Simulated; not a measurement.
# Sb6Sn, a composed functional: a self-consistent calculation at fixed positions

Program: an electronic-structure code (development build), plane waves with its own PAW datasets. The cell is a known structure type with other elements put in, then strained and with its atoms displaced. It was generated, and needn't be a real material.

## Input

Lengths are in Å, energies in eV and positions fractional. Keys for the starting density, mixing and convergence are left out.

```yaml
crystal:
  lattice:
    - [4.106249, -0.040516, -0.055283]
    - [-2.088212, 3.524783, -0.03327]
    - [-2.243112, 0.9616, 13.662617]
  atoms:
    - { symbol: Sb, position: [0.439127, 0.574743, 0.300579] }
    - { symbol: Sb, position: [0.567383, 0.40557, 0.709091] }
    - { symbol: Sb, position: [0.142535, 0.863085, 0.432485] }
    - { symbol: Sb, position: [0.843915, 0.157502, 0.562884] }
    - { symbol: Sn, position: [0.975139, 0.989317, 0.000884] }
    - { symbol: Sb, position: [0.310045, 0.734469, 0.85534] }
    - { symbol: Sb, position: [0.733102, 0.297871, 0.151012] }
kpoints:
  mp_grid: { grid: [5, 5, 2], shift: [0.0, 0.0, 0.5] }
magnetization:
  spin_polarized: false
scf:
  occupations: { method: methfessel_paxton, width: 0.0304 }
  lower_state_search: "off"
hamiltonian:
  pseudopotentials: { kind: paw }
  xc:
    exchange: { pbe: { weight: 1.0, kappa: 1.243, mu: 0.174 } }
    correlation: pbe
basis:
  ecutwfc: 420
```

## Result

- Free energy: -44678.9972 eV per cell, -6382.7139 eV per atom (its zero depends on the PAW datasets)
- Energy extrapolated to zero smearing: -44678.9971 eV per cell
- Valence electrons: 104
- k-points at the start of the run: 25
- Spin: not polarised

Electrons near each atom are the smooth valence density's integral over a sphere (radii in Å: Sb 1.40, Sn 1.40). The spheres may overlap, only waves up to 11 Å⁻¹ are summed, and the values aren't ionic charges.

| Atom | Electrons |
|---|---|
| Sb 1 | 13.07 |
| Sb 2 | 13.01 |
| Sb 3 | 13.14 |
| Sb 4 | 13.09 |
| Sn 5 | 12.15 |
| Sb 6 | 13.04 |
| Sb 7 | 13.00 |

Long-wave Fourier components of the smooth valence density, as its integral over the cell times exp(-iG·r), in electrons:

| h k l | d, Å | Re | Im |
|---|---|---|---|
| 0 0 1 | 13.646 | -3.93 | -0.56 |
| 0 0 2 | 6.823 | 0.69 | 2.03 |
| 0 0 3 | 4.548 | -1.24 | -0.80 |
| 1 -1 -1 | 3.562 | -0.72 | 3.12 |
| 1 -1 0 | 3.517 | -2.77 | -0.15 |
| 0 1 0 | 3.500 | 0.08 | -0.80 |
| 1 0 0 | 3.485 | -2.19 | 2.92 |
| 1 0 -1 | 3.483 | -0.89 | 3.56 |
| 0 1 1 | 3.433 | 1.14 | 3.38 |
| 0 0 4 | 3.411 | -0.80 | 0.06 |
| 1 -1 -2 | 3.380 | 3.23 | -0.36 |
| 0 1 -1 | 3.349 | 0.28 | 0.49 |
| 1 0 1 | 3.280 | 1.94 | -1.37 |
| 1 0 -2 | 3.274 | -0.63 | 3.39 |

This state isn't known to be the ground state.
